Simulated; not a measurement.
# Zn3Ho3H4PtNa2, PBE: a self-consistent calculation at fixed positions

Program: an electronic-structure code (development build), plane waves with its own PAW datasets. The cell is a stack of two films. It was generated, and needn't be a real material.

## Input

Lengths are in Å, energies in eV and positions fractional. Keys for the starting density, mixing and convergence are left out.

```yaml
crystal:
  lattice:
    - [4.846808, -0.002197, 0.018255]
    - [-0.22637, -4.146674, -0.003637]
    - [0.039868, 0.007087, 10.584484]
  atoms:
    - { symbol: Zn, position: [0.8472, 0.235521, 0.086796] }
    - { symbol: Zn, position: [0.334991, 0.234758, 0.257749] }
    - { symbol: Zn, position: [0.848557, 0.234089, 0.430763] }
    - { symbol: Ho, position: [0.334716, 0.713096, 0.086336] }
    - { symbol: Ho, position: [0.843433, 0.723065, 0.259304] }
    - { symbol: Ho, position: [0.339466, 0.726568, 0.430361] }
    - { symbol: H, position: [0.00429, 0.891995, 0.635873] }
    - { symbol: H, position: [0.291798, 0.59291, 0.878942] }
    - { symbol: H, position: [0.509445, 0.387737, 0.693808] }
    - { symbol: H, position: [0.707595, 0.165344, 0.880462] }
    - { symbol: Pt, position: [0.507747, 0.384016, 0.879259] }
    - { symbol: Na, position: [0.999173, 0.386457, 0.66404] }
    - { symbol: Na, position: [0.502434, 0.89845, 0.666528] }
kpoints:
  mp_grid: { grid: [4, 4, 2], shift: [0.5, 0.5, 0.0] }
magnetization:
  spin_polarized: false
scf:
  occupations: { method: fermi_dirac }
  lower_state_search: "off"
hamiltonian:
  pseudopotentials: { kind: paw }
  xc: pbe
basis:
  ecutwfc: 420
```

## Result

- Free energy: -59464.9182 eV per cell, -4574.2245 eV per atom (its zero depends on the PAW datasets)
- Energy extrapolated to zero smearing: -59463.9909 eV per cell
- Valence electrons: 139
- k-points at the start of the run: 16
- Spin: not polarised

Electrons near each atom are the smooth valence density's integral over a sphere (radii in Å: Zn 1.40, Ho 1.40, H 0.66, Pt 1.40, Na 1.40). The spheres may overlap, only waves up to 11 Å⁻¹ are summed, and the values aren't ionic charges.

| Atom | Electrons |
|---|---|
| Zn 1 | 11.23 |
| Zn 2 | 11.46 |
| Zn 3 | 11.28 |
| Ho 4 | 19.12 |
| Ho 5 | 19.27 |
| Ho 6 | 19.13 |
| H 7 | 0.62 |
| H 8 | 0.95 |
| H 9 | 0.63 |
| H 10 | 0.97 |
| Pt 11 | 17.60 |
| Na 12 | 8.40 |
| Na 13 | 8.41 |

Long-wave Fourier components of the smooth valence density, as its integral over the cell times exp(-iG·r), in electrons:

| h k l | d, Å | Re | Im |
|---|---|---|---|
| 0 0 1 | 10.584 | 0.86 | -31.6 |
| 0 0 2 | 5.292 | -4.58 | 1.54 |
| 1 0 0 | 4.840 | -16.8 | -6.25 |
| 1 0 1 | 4.414 | -12.0 | -11.5 |
| 1 0 -1 | 4.389 | -9.75 | 11.6 |
| 0 1 0 | 4.147 | -16.2 | 8.92 |
| 0 1 -1 | 3.863 | -26.9 | -4.49 |
| 0 1 1 | 3.859 | 9.54 | -10.3 |
| 1 0 2 | 3.585 | -8.41 | -23.4 |
| 1 0 -2 | 3.558 | -4.62 | 2.38 |
| 0 0 3 | 3.528 | 2.66 | -12.4 |
| 0 1 -2 | 3.266 | -8.17 | 8.81 |
| 0 1 2 | 3.262 | 6.37 | -7.88 |
| 1 -1 0 | 3.237 | -19.1 | 16.0 |

This state isn't known to be the ground state.
